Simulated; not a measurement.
# Ti2GeNd2, PBE: a self-consistent calculation at fixed positions

Program: an electronic-structure code (development build), plane waves with its own PAW datasets. The cell is a crystal's, with a point defect. It was generated, and needn't be a real material.

## Input

Lengths are in Å, energies in eV and positions fractional. Keys for the starting density, mixing and convergence are left out.

```yaml
crystal:
  lattice:
    - [4.156231, -0.001932, -0.044549]
    - [-0.001932, 4.116314, 0.011157]
    - [-0.084936, 0.021272, 7.761736]
  atoms:
    - { symbol: Ti, position: [0.810996, 0.262297, 0.017806] }
    - { symbol: Ti, position: [0.243674, 0.753282, 0.00965] }
    - { symbol: Ge, position: [0.263727, 0.15537, 0.220923] }
    - { symbol: Nd, position: [0.231672, 0.253237, 0.649024] }
    - { symbol: Nd, position: [0.791569, 0.762215, 0.374655] }
kpoints:
  mp_grid: { grid: [4, 5, 3], shift: [0.0, 0.5, 0.5] }
magnetization:
  spin_polarized: false
scf:
  occupations: { method: gaussian, width: 0.2815 }
  lower_state_search: "off"
hamiltonian:
  pseudopotentials: { kind: paw }
  xc: pbe
basis:
  ecutwfc: 420
```

## Result

- Free energy: -23952.6203 eV per cell, -4790.5241 eV per atom (its zero depends on the PAW datasets)
- Energy extrapolated to zero smearing: -23951.8510 eV per cell
- Valence electrons: 66
- k-points at the start of the run: 31
- Spin: not polarised

Electrons near each atom are the smooth valence density's integral over a sphere (radii in Å: Ti 1.40, Ge 1.40, Nd 1.40). The spheres may overlap, only waves up to 11 Å⁻¹ are summed, and the values aren't ionic charges.

| Atom | Electrons |
|---|---|
| Ti 1 | 10.82 |
| Ti 2 | 10.87 |
| Ge 3 | 13.29 |
| Nd 4 | 11.51 |
| Nd 5 | 11.57 |

Long-wave Fourier components of the smooth valence density, as its integral over the cell times exp(-iG·r), in electrons:

| h k l | d, Å | Re | Im |
|---|---|---|---|
| 0 0 1 | 7.760 | 8.43 | -13.7 |
| 1 0 0 | 4.155 | 6.24 | -12.2 |
| 0 1 0 | 4.116 | 6.43 | -9.30 |
| 0 0 2 | 3.880 | 4.10 | -6.53 |
| 1 0 -1 | 3.697 | -0.58 | -3.13 |
| 0 1 1 | 3.645 | 3.32 | -8.89 |
| 1 0 1 | 3.631 | 3.09 | -3.50 |
| 0 1 -1 | 3.628 | -2.71 | 4.08 |
| 1 -1 0 | 2.926 | 6.15 | -4.63 |
| 1 1 0 | 2.923 | -7.26 | -6.23 |
| 1 0 -2 | 2.867 | 17.9 | 9.27 |
| 0 1 2 | 2.831 | -20.5 | 7.85 |
| 0 1 -2 | 2.816 | 9.93 | 10.2 |
| 1 0 2 | 2.806 | -10.8 | 10.2 |

This state isn't known to be the ground state.
